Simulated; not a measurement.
# Ce3Mg3Au3, PBE +U: a self-consistent calculation at fixed positions

Program: an electronic-structure code (development build), plane waves with its own PAW datasets. The cell is a known structure type with other elements put in, at an estimated volume. It was generated, and needn't be a real material.

## Input

Lengths are in Å, energies in eV and positions fractional. Keys for the starting density, mixing and convergence are left out.

```yaml
crystal:
  lattice:
    - [7.67010617, 0.0, 0.0]
    - [-3.83505358, 6.64250684, 0.0]
    - [0.0, 0.0, 4.18513416]
  atoms:
    - { symbol: Ce, position: [0.58449, 0.0, 0.0] }
    - { symbol: Ce, position: [0.41551, 0.41551, 0.0] }
    - { symbol: Ce, position: [0.0, 0.58449, 0.0] }
    - { symbol: Mg, position: [0.239, 0.0, 0.5] }
    - { symbol: Mg, position: [0.761, 0.761, 0.5] }
    - { symbol: Mg, position: [0.0, 0.239, 0.5] }
    - { symbol: Au, position: [0.3333, 0.6667, 0.5] }
    - { symbol: Au, position: [0.6667, 0.3333, 0.5] }
    - { symbol: Au, position: [0.0, 0.0, 0.0] }
kpoints:
  mp_grid: { grid: [3, 3, 4], shift: [0.0, 0.0, 0.5] }
magnetization:
  spin_polarized: true
scf:
  occupations: { method: fermi_dirac, width: 0.0731 }
hamiltonian:
  pseudopotentials: { kind: paw }
  xc: pbe
  hubbard:
    projectors: all-electron-ortho-atomic
    sites: [{ species: Ce, l: f, u_eff: 3.01 }]
basis:
  ecutwfc: 420
```

## Result

- Free energy: -64949.8637 eV per cell, -7216.6515 eV per atom (its zero depends on the PAW datasets)
- Energy extrapolated to zero smearing: -64949.7890 eV per cell
- Valence electrons: 123
- k-points at the start of the run: 8
- Spin: collinear
- Total spin moment of the cell: about 3.6 μB

Electrons near each atom are the smooth valence density's integral over a sphere (radii in Å: Ce 1.40, Mg 1.40, Au 1.40). The spheres may overlap, only waves up to 11 Å⁻¹ are summed, and the values aren't ionic charges. The spin moments are the program's own, from other spheres that don't overlap.

| Atom | Electrons | Spin moment, μB |
|---|---|---|
| Ce 1 | 9.32 | 1.03 |
| Ce 2 | 9.32 | 1.03 |
| Ce 3 | 9.32 | 1.03 |
| Mg 4 | 9.04 | 0.01 |
| Mg 5 | 9.04 | 0.01 |
| Mg 6 | 9.04 | 0.01 |
| Au 7 | 17.93 | 0.01 |
| Au 8 | 17.93 | 0.01 |
| Au 9 | 17.95 | 0.01 |

Long-wave Fourier components of the smooth valence density, as its integral over the cell times exp(-iG·r), in electrons:

| h k l | d, Å | Re | Im |
|---|---|---|---|
| 1 -1 0 | 6.643 | 3.39 | 0.00 |
| 1 0 0 | 6.643 | 3.41 | 0.00 |
| 0 1 0 | 6.643 | 3.41 | 0.00 |
| 0 0 1 | 4.185 | -17.9 | 0.00 |
| 2 -1 0 | 3.835 | 27.4 | 2.50 |
| 1 -2 0 | 3.835 | 27.4 | -2.50 |
| 1 1 0 | 3.835 | 27.4 | -2.50 |
| 1 -1 1 | 3.541 | 13.8 | 0.00 |
| 1 -1 -1 | 3.541 | 13.8 | 0.00 |
| 1 0 1 | 3.541 | 13.8 | 0.00 |
| 1 0 -1 | 3.541 | 13.8 | 0.00 |
| 0 1 1 | 3.541 | 13.8 | 0.00 |
| 0 1 -1 | 3.541 | 13.8 | 0.00 |
| 2 -2 0 | 3.321 | 3.30 | 0.00 |

This state isn't known to be the ground state. An open f shell has many self-consistent states, and a run often ends in a higher one.
